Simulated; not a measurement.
# Sm2Cs2Se6Zn2, r2SCAN: a self-consistent calculation at fixed positions

Program: an electronic-structure code (development build), plane waves with its own PAW datasets. The cell is strained, with displaced atoms. It was generated, and needn't be a real material.

## Input

Lengths are in Å, energies in eV and positions fractional. Keys for the starting density, mixing and convergence are left out.

```yaml
crystal:
  lattice:
    - [4.216654, 0.001943, 0.044203]
    - [2.104677, -7.709817, 0.017364]
    - [-0.117024, -0.006677, -11.423984]
  atoms:
    - { symbol: Sm, position: [0.00884, 0.993233, 0.983644], spin: 5.0 }
    - { symbol: Sm, position: [0.063943, 0.954574, 0.531456], spin: 5.0 }
    - { symbol: Cs, position: [0.74513, 0.495646, 0.759948] }
    - { symbol: Cs, position: [0.289837, 0.502913, 0.226124] }
    - { symbol: Se, position: [0.428279, 0.231692, 0.952239] }
    - { symbol: Se, position: [0.701553, 0.753989, 0.429027] }
    - { symbol: Se, position: [0.619786, 0.75815, 0.084293] }
    - { symbol: Se, position: [0.403119, 0.20698, 0.580318] }
    - { symbol: Se, position: [0.067229, 0.880276, 0.751409] }
    - { symbol: Se, position: [0.979218, 0.100583, 0.24692] }
    - { symbol: Zn, position: [0.462521, 0.096292, 0.734249] }
    - { symbol: Zn, position: [0.557968, 0.920366, 0.252992] }
kpoints:
  mp_grid: { grid: [5, 3, 2], shift: [0.0, 0.5, 0.0] }
magnetization:
  spin_polarized: true
scf:
  occupations: { method: fermi_dirac }
hamiltonian:
  pseudopotentials: { kind: paw }
  xc: r2scan
basis:
  ecutwfc: 500
```

## Result

- Free energy: -67424.4267 eV per cell, -5618.7022 eV per atom (its zero depends on the PAW datasets)
- Energy extrapolated to zero smearing: -67424.3793 eV per cell
- Valence electrons: 170
- k-points at the start of the run: 16
- Spin: collinear
- Total spin moment of the cell: about 10.1 μB

Electrons near each atom are the smooth valence density's integral over a sphere (radii in Å: Sm 1.40, Cs 1.40, Se 1.40, Zn 1.40). The spheres may overlap, only waves up to 11 Å⁻¹ are summed, and the values aren't ionic charges. The spin moments are the program's own, from other spheres that don't overlap.

| Atom | Electrons | Spin moment, μB |
|---|---|---|
| Sm 1 | 13.66 | 5.22 |
| Sm 2 | 13.74 | 5.20 |
| Cs 3 | 6.71 | 0.00 |
| Cs 4 | 6.71 | -0.01 |
| Se 5 | 15.11 | -0.07 |
| Se 6 | 15.17 | -0.07 |
| Se 7 | 15.18 | -0.07 |
| Se 8 | 15.53 | -0.03 |
| Se 9 | 15.26 | -0.04 |
| Se 10 | 15.07 | -0.07 |
| Zn 11 | 11.79 | 0.00 |
| Zn 12 | 11.43 | -0.01 |

Long-wave Fourier components of the smooth valence density, as the integral over the cell of the density times exp(-iG·r), in electrons:

| h k l | d, Å | Re | Im |
|---|---|---|---|
| 0 0 1 | 11.422 | 1.67 | 1.96 |
| 0 1 0 | 7.711 | 62.0 | 5.54 |
| 0 1 1 | 6.394 | 14.1 | -0.89 |
| 0 1 -1 | 6.387 | -20.0 | -8.80 |
| 0 0 2 | 5.711 | -1.84 | -10.8 |
| 0 1 2 | 4.592 | -4.19 | -4.85 |
| 0 1 -2 | 4.587 | 1.22 | 5.43 |
| 1 0 0 | 4.068 | -9.58 | 1.00 |
| 1 1 0 | 4.066 | -10.2 | 5.15 |
| 1 0 -1 | 3.857 | -23.3 | 0.34 |
| 0 2 0 | 3.855 | -6.77 | -1.00 |
| 1 1 -1 | 3.854 | 25.7 | -7.08 |
| 1 0 1 | 3.808 | 15.0 | 1.43 |
| 0 0 3 | 3.807 | 4.81 | 6.72 |

This state isn't known to be the ground state. An open f shell has many self-consistent states, and a run often ends in a higher one.
